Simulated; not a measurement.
# Ni2Na4O4, a composed functional +U: a self-consistent calculation at fixed positions

Program: an electronic-structure code (development build), plane waves with its own PAW datasets. The cell matches entry 1528248 of the Crystallography Open Database, at 1.001 times its volume per atom.

## Input

Lengths are in Å, energies in eV and positions fractional. Keys for the starting density, mixing and convergence are left out.

```yaml
crystal:
  lattice:
    - [1.41041542, 5.07149374, 0.0]
    - [1.41041542, -5.07149374, 0.0]
    - [0.0, 0.0, -8.28243948]
  atoms:
    - { symbol: Ni, position: [0.1219, 0.8781, 0.0] }
    - { symbol: Ni, position: [0.8781, 0.1219, 0.5] }
    - { symbol: Na, position: [0.3944, 0.6056, 0.1526] }
    - { symbol: Na, position: [0.6056, 0.3944, 0.6526] }
    - { symbol: Na, position: [0.1479, 0.8521, 0.3306] }
    - { symbol: Na, position: [0.8521, 0.1479, 0.8306] }
    - { symbol: O, position: [0.4799, 0.5201, 0.4099] }
    - { symbol: O, position: [0.5201, 0.4799, 0.9099] }
    - { symbol: O, position: [0.2795, 0.7205, 0.5922] }
    - { symbol: O, position: [0.7205, 0.2795, 0.0922] }
kpoints:
  mp_grid: { grid: [7, 7, 2], shift: [0.5, 0.5, 0.0] }
magnetization:
  spin_polarized: true
scf:
  occupations: { method: gaussian, width: 0.0188 }
hamiltonian:
  pseudopotentials: { kind: paw }
  xc:
    exchange: { pbe: { weight: 1.0, kappa: 1.081, mu: 0.1323 } }
    correlation: { lda: 1.0 }
  hubbard:
    projectors: all-electron-ortho-atomic
    sites: [{ species: Ni, l: d, u_eff: 3.89 }]
basis:
  ecutwfc: 420
```

## Result

- Free energy: -19894.0581 eV per cell, -1989.4058 eV per atom (its zero depends on the PAW datasets)
- Energy extrapolated to zero smearing: -19894.0581 eV per cell
- Valence electrons: 96
- k-points at the start of the run: 32
- Spin: collinear, with every site's spin moment under 0.01 μB

Electrons near each atom are the smooth valence density's integral over a sphere (radii in Å: Ni 1.38, Na 1.40, O 0.95). The spheres may overlap, only waves up to 11 Å⁻¹ are summed, and the values aren't ionic charges.

| Atom | Electrons |
|---|---|
| Ni 1 | 18.44 |
| Ni 2 | 18.44 |
| Na 3 | 8.49 |
| Na 4 | 8.49 |
| Na 5 | 8.44 |
| Na 6 | 8.44 |
| O 7 | 5.70 |
| O 8 | 5.70 |
| O 9 | 5.69 |
| O 10 | 5.69 |

Long-wave Fourier components of the smooth valence density, as its integral over the cell times exp(-iG·r), in electrons:

| h k l | d, Å | Re | Im |
|---|---|---|---|
| 1 -1 0 | 5.072 | 1.01 | 0.00 |
| 1 -1 1 | 4.325 | -1.38 | -21.0 |
| 1 -1 -1 | 4.325 | 1.38 | -21.0 |
| 0 0 2 | 4.141 | 26.3 | -1.48 |
| 1 -1 2 | 3.208 | 2.38 | 10.0 |
| 1 -1 -2 | 3.208 | 2.38 | -10.0 |
| 0 1 0 | 2.718 | 6.23 | 0.00 |
| 1 0 0 | 2.718 | 6.23 | 0.00 |
| 0 1 1 | 2.582 | 11.2 | 9.53 |
| 0 1 -1 | 2.582 | -11.2 | 9.53 |
| 1 0 1 | 2.582 | -11.2 | -9.53 |
| 1 0 -1 | 2.582 | 11.2 | -9.53 |
| 2 -2 0 | 2.536 | -33.1 | 0.00 |
| 1 -1 3 | 2.425 | 2.86 | -46.0 |

This state isn't known to be the ground state.
